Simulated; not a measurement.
# Zn2Fe4O8C, PBE: a self-consistent calculation at fixed positions

Program: an electronic-structure code (development build), plane waves with its own PAW datasets. The cell is a crystal's, with a point defect. It was generated, and needn't be a real material.

## Input

Lengths are in Å, energies in eV and positions fractional. Keys for the starting density, mixing and convergence are left out.

```yaml
crystal:
  lattice:
    - [0.008732, 4.342648, 4.330374]
    - [4.332755, 0.004736, 4.33437]
    - [4.339417, 4.353305, -0.001926]
  atoms:
    - { symbol: Zn, position: [0.133494, 0.121305, 0.129758] }
    - { symbol: Zn, position: [0.877994, 0.876218, 0.865241] }
    - { symbol: Fe, position: [0.510507, 0.504919, 0.487575] }
    - { symbol: Fe, position: [0.993551, 0.494681, 0.501963] }
    - { symbol: Fe, position: [0.491952, 0.506615, 0.002207] }
    - { symbol: Fe, position: [0.508655, 0.99737, 0.495567] }
    - { symbol: O, position: [0.250266, 0.260739, 0.269675] }
    - { symbol: O, position: [0.28992, 0.741717, 0.73349] }
    - { symbol: O, position: [0.266075, 0.254937, 0.720251] }
    - { symbol: O, position: [0.748324, 0.275443, 0.733832] }
    - { symbol: O, position: [0.703192, 0.265865, 0.261488] }
    - { symbol: O, position: [0.749242, 0.726301, 0.749471] }
    - { symbol: O, position: [0.25963, 0.719512, 0.252461] }
    - { symbol: O, position: [0.745065, 0.728152, 0.286758] }
    - { symbol: C, position: [0.829834, 0.521355, 0.06257] }
kpoints:
  mp_grid: { grid: [4, 4, 4], shift: [0.0, 0.0, 0.5] }
magnetization:
  spin_polarized: false
scf:
  occupations: { method: fermi_dirac }
  lower_state_search: "off"
hamiltonian:
  pseudopotentials: { kind: paw }
  xc: pbe
basis:
  ecutwfc: 420
```

## Result

- Free energy: -29338.2568 eV per cell, -1955.8838 eV per atom (its zero depends on the PAW datasets)
- Energy extrapolated to zero smearing: -29337.9734 eV per cell
- Valence electrons: 140
- k-points at the start of the run: 32
- Spin: not polarised

Electrons near each atom are the smooth valence density's integral over a sphere (radii in Å: Zn 1.40, Fe 1.40, O 0.95, C 1.06). The spheres may overlap, only waves up to 11 Å⁻¹ are summed, and the values aren't ionic charges.

| Atom | Electrons |
|---|---|
| Zn 1 | 11.56 |
| Zn 2 | 11.73 |
| Fe 3 | 15.88 |
| Fe 4 | 15.86 |
| Fe 5 | 15.89 |
| Fe 6 | 15.75 |
| O 7 | 5.60 |
| O 8 | 5.59 |
| O 9 | 5.57 |
| O 10 | 5.61 |
| O 11 | 5.66 |
| O 12 | 5.63 |
| O 13 | 5.60 |
| O 14 | 5.62 |
| C 15 | 3.48 |

Long-wave Fourier components of the smooth valence density, as its integral over the cell times exp(-iG·r), in electrons:

| h k l | d, Å | Re | Im |
|---|---|---|---|
| 0 0 1 | 5.015 | -15.5 | -2.35 |
| 1 1 1 | 5.012 | 14.4 | -0.41 |
| 0 1 0 | 5.005 | -21.0 | 1.19 |
| 1 0 0 | 4.999 | -15.9 | 3.53 |
| 1 0 1 | 4.346 | 0.85 | 0.99 |
| 1 1 0 | 4.333 | -1.97 | -4.74 |
| 0 1 1 | 4.332 | -2.87 | 3.73 |
| 1 1 2 | 3.073 | -19.7 | -2.54 |
| 0 1 -1 | 3.071 | 15.1 | -0.83 |
| 2 1 1 | 3.066 | -17.8 | -0.56 |
| 1 2 1 | 3.064 | -15.3 | 0.15 |
| 1 0 -1 | 3.063 | 18.0 | -2.64 |
| 1 -1 0 | 3.062 | 16.6 | -2.52 |
| 1 0 2 | 2.623 | -30.9 | -0.20 |

This state isn't known to be the ground state.
